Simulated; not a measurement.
# Sn2Er2B4, PBE: a self-consistent calculation at fixed positions

Program: an electronic-structure code (development build), plane waves with its own PAW datasets. The cell is a known structure type with other elements put in, at an estimated volume. It was generated, and needn't be a real material.

## Input

Lengths are in Å, energies in eV and positions fractional. Keys for the starting density, mixing and convergence are left out.

```yaml
crystal:
  lattice:
    - [2.088323, 3.61708, 0.0]
    - [-2.088323, 3.61708, 0.0]
    - [0.0, 0.0, 8.300366]
  atoms:
    - { symbol: Sn, position: [0.0, 0.0, 0.0] }
    - { symbol: Sn, position: [0.0, 0.0, 0.5] }
    - { symbol: Er, position: [0.3333, 0.3334, 0.25] }
    - { symbol: Er, position: [0.6666, 0.6667, 0.75] }
    - { symbol: B, position: [0.3333, 0.3334, 0.59] }
    - { symbol: B, position: [0.6666, 0.6667, 0.09] }
    - { symbol: B, position: [0.3333, 0.3334, 0.91] }
    - { symbol: B, position: [0.6667, 0.6667, 0.41] }
kpoints:
  mp_grid: { grid: [5, 5, 2], shift: [0.0, 0.0, 0.5] }
magnetization:
  spin_polarized: false
scf:
  occupations: { method: fermi_dirac, width: 0.0405 }
  lower_state_search: "off"
hamiltonian:
  pseudopotentials: { kind: paw }
  xc: pbe
basis:
  ecutwfc: 420
```

## Result

- Free energy: -36839.6568 eV per cell, -4604.9571 eV per atom (its zero depends on the PAW datasets)
- Energy extrapolated to zero smearing: -36839.5805 eV per cell
- Valence electrons: 84
- k-points at the start of the run: 25
- Spin: not polarised

Electrons near each atom are the smooth valence density's integral over a sphere (radii in Å: Sn 1.40, Er 1.40, B 1.15). The spheres may overlap, only waves up to 11 Å⁻¹ are summed, and the values aren't ionic charges.

| Atom | Electrons |
|---|---|
| Sn 1 | 12.44 |
| Sn 2 | 12.44 |
| Er 3 | 20.15 |
| Er 4 | 20.15 |
| B 5 | 2.47 |
| B 6 | 2.47 |
| B 7 | 2.47 |
| B 8 | 2.47 |

Long-wave Fourier components of the smooth valence density, as its integral over the cell times exp(-iG·r), in electrons:

| h k l | d, Å | Re | Im |
|---|---|---|---|
| 0 0 2 | 4.150 | -10.8 | 0.00 |
| 0 1 0 | 3.617 | -0.90 | 0.01 |
| 1 0 0 | 3.617 | -0.90 | -0.01 |
| 1 1 0 | 3.617 | -0.89 | 0.00 |
| 0 1 1 | 3.316 | -23.8 | 0.01 |
| 0 1 -1 | 3.316 | 23.8 | -0.01 |
| 1 0 1 | 3.316 | -23.8 | -0.01 |
| 1 0 -1 | 3.316 | 23.8 | 0.01 |
| 1 1 1 | 3.316 | 23.9 | 0.00 |
| 1 1 -1 | 3.316 | -23.8 | 0.00 |
| 0 1 2 | 2.727 | 27.6 | 0.00 |
| 0 1 -2 | 2.727 | 27.6 | 0.00 |
| 1 0 2 | 2.727 | 27.6 | 0.00 |
| 1 0 -2 | 2.727 | 27.6 | 0.00 |

This state isn't known to be the ground state.
